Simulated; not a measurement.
# NaAlS2, HSE06: a self-consistent calculation at fixed positions

Program: an electronic-structure code (development build), plane waves with its own PAW datasets. The cell is a known structure type with other elements put in, at an estimated volume. It was generated, and needn't be a real material.

## Input

Lengths are in Å, energies in eV and positions fractional. Keys for the starting density, mixing and convergence are left out.

```yaml
crystal:
  lattice:
    - [1.679191, 2.908444, 0.0]
    - [-1.679191, 2.908444, 0.0]
    - [0.0, -1.938962, 6.198406]
  atoms:
    - { symbol: Na, position: [0.0, 0.0, 0.0] }
    - { symbol: Al, position: [0.5, 0.5, 0.5] }
    - { symbol: S, position: [0.228, 0.228, 0.684] }
    - { symbol: S, position: [0.772, 0.772, 0.316] }
kpoints:
  mp_grid: { grid: [4, 4, 2], shift: [0, 0, 0] }
magnetization:
  spin_polarized: false
scf:
  occupations: { method: cold, width: 0.1704 }
hamiltonian:
  pseudopotentials: { kind: paw }
  xc: hse06
basis:
  ecutwfc: 420
```

## Result

The hybrid ran on the mesh above. Its free energy and density were then corrected to a 6×6×3 mesh, by adding the change that a PBE run showed between the two meshes.

- Free energy: -3833.6659 eV per cell, -958.4165 eV per atom (its zero depends on the PAW datasets)
- Valence electrons: 24
- k-points at the start of the run: 14
- Spin: not polarised

Electrons near each atom are the smooth valence density's integral over a sphere (radii in Å: Na 1.40, Al 1.40, S 1.32). The spheres may overlap, only waves up to 11 Å⁻¹ are summed, and the values aren't ionic charges.

| Atom | Electrons |
|---|---|
| Na 1 | 8.41 |
| Al 2 | 3.12 |
| S 3 | 5.75 |
| S 4 | 5.75 |

Long-wave Fourier components of the smooth valence density, as the integral over the cell of the density times exp(-iG·r), in electrons:

| h k l | d, Å | Re | Im |
|---|---|---|---|
| 0 0 1 | 6.198 | 2.08 | 0.00 |
| 0 0 2 | 3.099 | 3.43 | 0.00 |
| 0 1 0 | 2.873 | 6.80 | 0.00 |
| 1 0 0 | 2.873 | 6.80 | 0.00 |
| 1 1 -1 | 2.873 | 6.80 | 0.00 |
| 0 1 -1 | 2.776 | 2.23 | 0.00 |
| 1 0 -1 | 2.776 | 2.23 | 0.00 |
| 1 1 0 | 2.776 | 2.23 | 0.00 |
| 0 1 1 | 2.466 | 9.28 | 0.00 |
| 1 0 1 | 2.466 | 9.28 | 0.00 |
| 1 1 -2 | 2.466 | 9.28 | 0.00 |
| 0 1 -2 | 2.291 | 7.69 | 0.00 |
| 1 0 -2 | 2.291 | 7.69 | 0.00 |
| 1 1 1 | 2.291 | 7.69 | 0.00 |

This state isn't known to be the ground state.
